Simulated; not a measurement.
# Ir2Cd2Ca, a composed functional: a self-consistent calculation at fixed positions

Program: an electronic-structure code (development build), plane waves with its own PAW datasets. The cell is a known structure type with other elements put in, at an estimated volume. It was generated, and needn't be a real material.

## Input

Lengths are in Å, energies in eV and positions fractional. Keys for the starting density, mixing and convergence are left out.

```yaml
crystal:
  lattice:
    - [4.268283, 0.0, 0.0]
    - [-2.134142, 3.696444, 0.0]
    - [0.0, 0.0, 6.983227]
  atoms:
    - { symbol: Ir, position: [0.3333, 0.6667, 0.2382] }
    - { symbol: Ir, position: [0.6667, 0.3333, 0.7618] }
    - { symbol: Cd, position: [0.3333, 0.6667, 0.6331] }
    - { symbol: Cd, position: [0.6667, 0.3333, 0.3669] }
    - { symbol: Ca, position: [0.0, 0.0, 0.0] }
kpoints:
  mp_grid: { grid: [3, 3, 2], shift: [0, 0, 0] }
magnetization:
  spin_polarized: false
scf:
  occupations: { method: gaussian, width: 0.1775 }
hamiltonian:
  pseudopotentials: { kind: paw }
  xc:
    exchange: pbe
    correlation: pbe
    exx: { coeff: 0.18, omega: 0.149 }
basis:
  ecutwfc: 420
```

## Result

The hybrid ran on the mesh above. Its free energy and density were then corrected to a 5×5×3 mesh, by adding the change that a PBE run showed between the two meshes.

- Free energy: -42202.0945 eV per cell, -8440.4189 eV per atom (its zero depends on the PAW datasets)
- Valence electrons: 84
- k-points at the start of the run: 8
- Spin: not polarised

Electrons near each atom are the smooth valence density's integral over a sphere (radii in Å: Ir 1.40, Cd 1.40, Ca 1.40). The spheres may overlap, only waves up to 11 Å⁻¹ are summed, and the values aren't ionic charges.

| Atom | Electrons |
|---|---|
| Ir 1 | 15.99 |
| Ir 2 | 15.99 |
| Cd 3 | 18.95 |
| Cd 4 | 18.95 |
| Ca 5 | 8.52 |

Long-wave Fourier components of the smooth valence density, as its integral over the cell times exp(-iG·r), in electrons:

| h k l | d, Å | Re | Im |
|---|---|---|---|
| 0 0 1 | 6.983 | -13.7 | 0.00 |
| 1 0 0 | 3.696 | -20.5 | 0.00 |
| 0 1 0 | 3.696 | -20.5 | 0.00 |
| 1 -1 0 | 3.696 | -20.6 | 0.00 |
| 0 0 2 | 3.492 | -19.3 | 0.00 |
| 0 1 1 | 3.267 | 15.1 | 0.00 |
| 0 1 -1 | 3.267 | 14.2 | 0.00 |
| 1 0 1 | 3.267 | 14.2 | 0.00 |
| 1 0 -1 | 3.267 | 15.1 | 0.00 |
| 1 -1 1 | 3.267 | 15.1 | 0.00 |
| 1 -1 -1 | 3.267 | 14.2 | 0.00 |
| 0 1 2 | 2.538 | 36.7 | 0.00 |
| 0 1 -2 | 2.538 | -8.21 | 0.00 |
| 1 0 2 | 2.538 | -8.21 | 0.00 |

This state isn't known to be the ground state.
